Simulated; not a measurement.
# Rh3F9C, r2SCAN: a self-consistent calculation at fixed positions

Program: an electronic-structure code (development build), plane waves with its own PAW datasets. The cell is a crystal's, with a point defect. It was generated, and needn't be a real material.

## Input

Lengths are in Å, energies in eV and positions fractional. Keys for the starting density, mixing and convergence are left out.

```yaml
crystal:
  lattice:
    - [2.479288, 4.337102, 0.018725]
    - [-2.552506, 4.379375, -0.008418]
    - [0.037877, 0.008304, 7.030747]
  atoms:
    - { symbol: Rh, position: [0.011085, 0.000848, 0.998448] }
    - { symbol: Rh, position: [0.31958, 0.348039, 0.672566] }
    - { symbol: Rh, position: [0.681338, 0.663869, 0.33223] }
    - { symbol: F, position: [0.659151, 0.991568, 0.511847] }
    - { symbol: F, position: [0.322667, 0.657123, 0.503368] }
    - { symbol: F, position: [0.993323, 0.334511, 0.504764] }
    - { symbol: F, position: [0.164323, 0.661781, 0.165424] }
    - { symbol: F, position: [0.16705, 0.167879, 0.17131] }
    - { symbol: F, position: [0.651009, 0.173482, 0.165831] }
    - { symbol: F, position: [0.829946, 0.334381, 0.834418] }
    - { symbol: F, position: [0.3331, 0.83983, 0.852785] }
    - { symbol: F, position: [0.836119, 0.828171, 0.834039] }
    - { symbol: C, position: [0.979861, 0.041856, 0.397091] }
kpoints:
  mp_grid: { grid: [4, 4, 3], shift: [0.5, 0.5, 0.0] }
magnetization:
  spin_polarized: false
scf:
  occupations: { method: cold, width: 0.0128 }
  lower_state_search: "off"
hamiltonian:
  pseudopotentials: { kind: paw }
  xc: r2scan
basis:
  ecutwfc: 500
```

## Result

- Free energy: -26766.5548 eV per cell, -2058.9658 eV per atom (its zero depends on the PAW datasets)
- Energy extrapolated to zero smearing: -26766.5549 eV per cell
- Valence electrons: 118
- k-points at the start of the run: 24
- Spin: not polarised

Electrons near each atom are the smooth valence density's integral over a sphere (radii in Å: Rh 1.40, F 0.96, C 1.06). The spheres may overlap, only waves up to 11 Å⁻¹ are summed, and the values aren't ionic charges.

| Atom | Electrons |
|---|---|
| Rh 1 | 17.76 |
| Rh 2 | 15.87 |
| Rh 3 | 15.83 |
| F 4 | 6.70 |
| F 5 | 6.69 |
| F 6 | 6.74 |
| F 7 | 6.71 |
| F 8 | 6.73 |
| F 9 | 6.70 |
| F 10 | 6.73 |
| F 11 | 6.84 |
| F 12 | 6.71 |
| C 13 | 3.01 |

Long-wave Fourier components of the smooth valence density, as its integral over the cell times exp(-iG·r), in electrons:

| h k l | d, Å | Re | Im |
|---|---|---|---|
| 0 0 1 | 7.030 | -1.33 | -1.36 |
| 0 1 0 | 4.389 | 6.72 | -0.21 |
| 1 1 0 | 4.358 | 6.88 | -0.12 |
| 1 0 0 | 4.326 | 10.5 | -0.82 |
| 0 1 -1 | 3.737 | 11.4 | 1.90 |
| 0 1 1 | 3.710 | 28.6 | -1.42 |
| 1 1 1 | 3.708 | 10.0 | -1.99 |
| 1 0 1 | 3.702 | 27.1 | -2.79 |
| 1 1 -1 | 3.700 | 29.2 | -0.47 |
| 1 0 -1 | 3.667 | 7.75 | -0.67 |
| 0 0 2 | 3.515 | 0.58 | 2.22 |
| 0 1 -2 | 2.755 | 35.5 | -0.80 |
| 1 0 2 | 2.742 | -10.9 | 1.21 |
| 1 1 2 | 2.739 | 37.3 | -0.07 |

This state isn't known to be the ground state.
